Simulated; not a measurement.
# Tb2Ag2, PBE +U: a self-consistent calculation at fixed positions

Program: an electronic-structure code (development build), plane waves with its own PAW datasets. The cell matches entry 1509555 of the Crystallography Open Database, at 0.983 times its volume per atom.

## Input

Lengths are in Å, energies in eV and positions fractional. Keys for the starting density, mixing and convergence are left out.

```yaml
crystal:
  lattice:
    - [3.59099185, 3.59099185, 0.0]
    - [3.59099185, -3.59099185, 0.0]
    - [0.0, 0.0, 3.60491042]
  atoms:
    - { symbol: Tb, position: [0.0, 0.5, 0.5], spin: 6.0 }
    - { symbol: Tb, position: [0.5, 0.0, 0.5], spin: -6.0 }
    - { symbol: Ag, position: [0.0, 0.0, 0.0] }
    - { symbol: Ag, position: [0.5, 0.5, 0.0] }
kpoints:
  mp_grid: { grid: [4, 4, 5], shift: [0.5, 0.5, 0.0] }
magnetization:
  spin_polarized: true
scf:
  occupations: { method: gaussian, width: 0.0582 }
hamiltonian:
  pseudopotentials: { kind: paw }
  xc: pbe
  hubbard:
    projectors: all-electron-ortho-atomic
    sites: [{ species: Tb, l: f, u_eff: 2.22 }]
basis:
  ecutwfc: 420
```

## Result

- Free energy: -35069.3051 eV per cell, -8767.3263 eV per atom (its zero depends on the PAW datasets)
- Energy extrapolated to zero smearing: -35069.3023 eV per cell
- Valence electrons: 76
- k-points at the start of the run: 40 (the crystal's symmetry wasn't imposed)
- Spin: collinear
- Total spin moment of the cell: about 0.0 μB

Electrons near each atom are the smooth valence density's integral over a sphere (radii in Å: Tb 1.40, Ag 1.40). The spheres may overlap, only waves up to 11 Å⁻¹ are summed, and the values aren't ionic charges. The spin moments are the program's own, from other spheres that don't overlap.

| Atom | Electrons | Spin moment, μB |
|---|---|---|
| Tb 1 | 16.70 | 6.05 |
| Tb 2 | 16.70 | -6.05 |
| Ag 3 | 18.17 | 0.00 |
| Ag 4 | 18.17 | 0.00 |

Long-wave Fourier components of the smooth valence density, as the integral over the cell of the density times exp(-iG·r), in electrons:

| h k l | d, Å | Re | Im |
|---|---|---|---|
| 0 0 1 | 3.605 | 2.41 | 0.00 |
| 1 1 0 | 3.591 | 2.39 | 0.00 |
| 1 -1 0 | 3.591 | 2.39 | 0.00 |
| 1 1 1 | 2.544 | 41.8 | 0.00 |
| 1 1 -1 | 2.544 | 41.8 | 0.00 |
| 1 -1 1 | 2.544 | 41.8 | 0.00 |
| 1 -1 -1 | 2.544 | 41.8 | 0.00 |
| 0 2 0 | 2.539 | 41.8 | 0.00 |
| 2 0 0 | 2.539 | 41.8 | 0.00 |
| 0 2 1 | 2.076 | 1.22 | 0.00 |
| 0 2 -1 | 2.076 | 1.19 | 0.00 |
| 2 0 1 | 2.076 | 1.23 | 0.00 |
| 2 0 -1 | 2.076 | 1.23 | 0.00 |
| 0 0 2 | 1.802 | 27.2 | 0.00 |

This state isn't known to be the ground state. An open f shell has many self-consistent states, and a run often ends in a higher one.
